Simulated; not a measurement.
# Se2Tl4, r2SCAN: a self-consistent calculation at fixed positions

Program: an electronic-structure code (development build), plane waves with its own PAW datasets. The cell is a known structure type with other elements put in, then strained and with its atoms displaced. It was generated, and needn't be a real material.

## Input

Lengths are in Å, energies in eV and positions fractional. Keys for the starting density, mixing and convergence are left out.

```yaml
crystal:
  lattice:
    - [6.401784, -0.17486, 0.082541]
    - [-3.352325, 5.351732, 0.199193]
    - [0.107825, 0.362717, 8.073723]
  atoms:
    - { symbol: Se, position: [0.306591, 0.635453, 0.265304] }
    - { symbol: Se, position: [0.683875, 0.338435, 0.756992] }
    - { symbol: Tl, position: [0.003274, 0.002327, 0.956655] }
    - { symbol: Tl, position: [0.975381, 0.999515, 0.492903] }
    - { symbol: Tl, position: [0.682095, 0.345321, 0.293777] }
    - { symbol: Tl, position: [0.317571, 0.660213, 0.755718] }
kpoints:
  mp_grid: { grid: [4, 4, 3], shift: [0.5, 0.5, 0.5] }
magnetization:
  spin_polarized: false
scf:
  occupations: { method: fermi_dirac, width: 0.0141 }
  lower_state_search: "off"
hamiltonian:
  pseudopotentials: { kind: paw }
  xc: r2scan
basis:
  ecutwfc: 500
```

## Result

- Free energy: -56790.5522 eV per cell, -9465.0920 eV per atom (its zero depends on the PAW datasets)
- Energy extrapolated to zero smearing: -56790.5522 eV per cell
- Valence electrons: 84
- k-points at the start of the run: 24
- Spin: not polarised

Electrons near each atom are the smooth valence density's integral over a sphere (radii in Å: Se 1.40, Tl 1.40). The spheres may overlap, only waves up to 11 Å⁻¹ are summed, and the values aren't ionic charges.

| Atom | Electrons |
|---|---|
| Se 1 | 14.75 |
| Se 2 | 14.76 |
| Tl 3 | 11.07 |
| Tl 4 | 11.08 |
| Tl 5 | 11.10 |
| Tl 6 | 11.10 |

Long-wave Fourier components of the smooth valence density, as its integral over the cell times exp(-iG·r), in electrons:

| h k l | d, Å | Re | Im |
|---|---|---|---|
| 0 0 1 | 8.046 | -3.96 | 3.06 |
| 1 -1 0 | 5.604 | -5.41 | 2.10 |
| 1 0 0 | 5.322 | 1.10 | 1.04 |
| 0 1 0 | 5.242 | -7.72 | -1.32 |
| 1 -1 -1 | 4.648 | -6.03 | -1.07 |
| 1 0 1 | 4.593 | -6.96 | -1.30 |
| 0 1 1 | 4.588 | 7.47 | 4.75 |
| 1 -1 1 | 4.551 | 8.40 | -0.16 |
| 1 0 -1 | 4.300 | 8.69 | -3.67 |
| 0 1 -1 | 4.219 | -4.55 | -3.10 |
| 0 0 2 | 4.023 | -25.3 | 14.2 |
| 0 1 2 | 3.343 | 37.7 | 0.23 |
| 1 0 2 | 3.326 | 26.5 | 3.71 |
| 1 -1 -2 | 3.304 | 31.6 | -0.79 |

This state isn't known to be the ground state.
